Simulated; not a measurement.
# Pt2Si2Th, HSE06: a self-consistent calculation at fixed positions

Program: an electronic-structure code (development build), plane waves with its own PAW datasets. The cell is a known structure type with other elements put in, at an estimated volume. It was generated, and needn't be a real material.

## Input

Lengths are in Å, energies in eV and positions fractional. Keys for the starting density, mixing and convergence are left out.

```yaml
crystal:
  lattice:
    - [0.0, 4.178624, 0.0]
    - [4.178624, 0.0, 0.0]
    - [2.089312, 2.089312, -4.950078]
  atoms:
    - { symbol: Pt, position: [0.75, 0.25, 0.5] }
    - { symbol: Pt, position: [0.25, 0.75, 0.5] }
    - { symbol: Si, position: [0.375, 0.375, 0.25] }
    - { symbol: Si, position: [0.625, 0.625, 0.75] }
    - { symbol: Th, position: [0.0, 0.0, 0.0] }
kpoints:
  mp_grid: { grid: [3, 3, 3], shift: [0, 0, 0] }
magnetization:
  spin_polarized: false
scf:
  occupations: { method: fermi_dirac }
hamiltonian:
  pseudopotentials: { kind: paw }
  xc: hse06
basis:
  ecutwfc: 420
```

## Result

The hybrid ran on the mesh above. Its free energy and density were then corrected to a 5×5×4 mesh, by adding the change that a PBE run showed between the two meshes.

- Free energy: -39564.6054 eV per cell, -7912.9211 eV per atom (its zero depends on the PAW datasets)
- Valence electrons: 56
- k-points at the start of the run: 6
- Spin: not polarised

Electrons near each atom are the smooth valence density's integral over a sphere (radii in Å: Pt 1.40, Si 1.40, Th 1.40). The spheres may overlap, only waves up to 11 Å⁻¹ are summed, and the values aren't ionic charges.

| Atom | Electrons |
|---|---|
| Pt 1 | 17.39 |
| Pt 2 | 17.39 |
| Si 3 | 3.91 |
| Si 4 | 3.91 |
| Th 5 | 8.48 |

Long-wave Fourier components of the smooth valence density, as its integral over the cell times exp(-iG·r), in electrons:

| h k l | d, Å | Re | Im |
|---|---|---|---|
| 0 0 1 | 4.950 | -22.0 | 0.00 |
| 0 1 0 | 3.850 | 3.10 | 0.00 |
| 0 1 1 | 3.850 | 3.11 | 0.00 |
| 1 0 0 | 3.850 | 3.10 | 0.00 |
| 1 0 1 | 3.850 | 3.11 | 0.00 |
| 1 1 1 | 2.955 | -15.9 | 0.00 |
| 1 -1 0 | 2.955 | -15.9 | 0.00 |
| 0 1 2 | 2.590 | 3.46 | 0.00 |
| 0 1 -1 | 2.590 | 3.46 | 0.00 |
| 1 0 2 | 2.590 | 3.46 | 0.00 |
| 1 0 -1 | 2.590 | 3.46 | 0.00 |
| 1 1 0 | 2.537 | 20.6 | 0.00 |
| 1 1 2 | 2.537 | 20.6 | 0.00 |
| 1 -1 1 | 2.537 | 20.6 | 0.00 |

This state isn't known to be the ground state.
